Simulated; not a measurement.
# La2GeMgO6, r2SCAN: a self-consistent calculation at fixed positions

Program: an electronic-structure code (development build), plane waves with its own PAW datasets. The cell is strained, with displaced atoms. It was generated, and needn't be a real material.

## Input

Lengths are in Å, energies in eV and positions fractional. Keys for the starting density, mixing and convergence are left out.

```yaml
crystal:
  lattice:
    - [2.773171, 1.62619, 4.567489]
    - [-2.756744, 1.638826, 4.552773]
    - [0.019157, -3.17874, 4.529231]
  atoms:
    - { symbol: La, position: [0.751882, 0.760819, 0.741663] }
    - { symbol: Ge, position: [0.49739, 0.504053, 0.520269] }
    - { symbol: Mg, position: [0.990393, 0.014844, 0.999935] }
    - { symbol: O, position: [0.704894, 0.233909, 0.78335] }
    - { symbol: O, position: [0.796449, 0.672044, 0.256853] }
    - { symbol: O, position: [0.25479, 0.789024, 0.684993] }
    - { symbol: O, position: [0.19876, 0.325957, 0.739566] }
    - { symbol: O, position: [0.739207, 0.208029, 0.325151] }
    - { symbol: O, position: [0.328565, 0.738712, 0.209178] }
    - { symbol: La, position: [0.252294, 0.250886, 0.239505] }
kpoints:
  mp_grid: { grid: [4, 4, 4], shift: [0.5, 0.5, 0.5] }
magnetization:
  spin_polarized: false
scf:
  occupations: { method: methfessel_paxton, width: 0.0321 }
  lower_state_search: "off"
hamiltonian:
  pseudopotentials: { kind: paw }
  xc: r2scan
basis:
  ecutwfc: 500
```

## Result

- Free energy: -22185.1675 eV per cell, -2218.5167 eV per atom (its zero depends on the PAW datasets)
- Energy extrapolated to zero smearing: -22185.1675 eV per cell
- Valence electrons: 82
- k-points at the start of the run: 32
- Spin: not polarised

Electrons near each atom are the smooth valence density's integral over a sphere (radii in Å: La 1.40, Ge 1.40, Mg 1.40, O 0.95). The spheres may overlap, only waves up to 11 Å⁻¹ are summed, and the values aren't ionic charges.

| Atom | Electrons |
|---|---|
| La 1 | 8.15 |
| Ge 2 | 14.72 |
| Mg 3 | 9.67 |
| O 4 | 5.81 |
| O 5 | 5.77 |
| O 6 | 5.82 |
| O 7 | 5.78 |
| O 8 | 5.78 |
| O 9 | 5.76 |
| La 10 | 8.10 |

Long-wave Fourier components of the smooth valence density, as its integral over the cell times exp(-iG·r), in electrons:

| h k l | d, Å | Re | Im |
|---|---|---|---|
| 1 1 1 | 4.550 | -8.15 | 1.14 |
| 0 1 0 | 4.534 | -4.85 | -0.47 |
| 1 0 0 | 4.531 | -4.45 | 0.81 |
| 0 0 1 | 4.519 | -5.60 | 1.60 |
| 1 1 0 | 3.956 | 16.3 | 0.10 |
| 1 0 1 | 3.925 | 16.1 | -0.28 |
| 0 1 1 | 3.898 | 16.3 | -1.11 |
| 2 1 1 | 2.793 | 15.7 | -0.46 |
| 1 2 1 | 2.784 | 15.5 | -2.10 |
| 0 1 -1 | 2.780 | 13.6 | -0.61 |
| 1 0 -1 | 2.769 | 13.7 | -0.10 |
| 1 1 2 | 2.767 | 15.2 | -1.73 |
| 1 -1 0 | 2.765 | 12.4 | 3.11 |
| 2 2 1 | 2.387 | -2.14 | 1.02 |

This state isn't known to be the ground state.
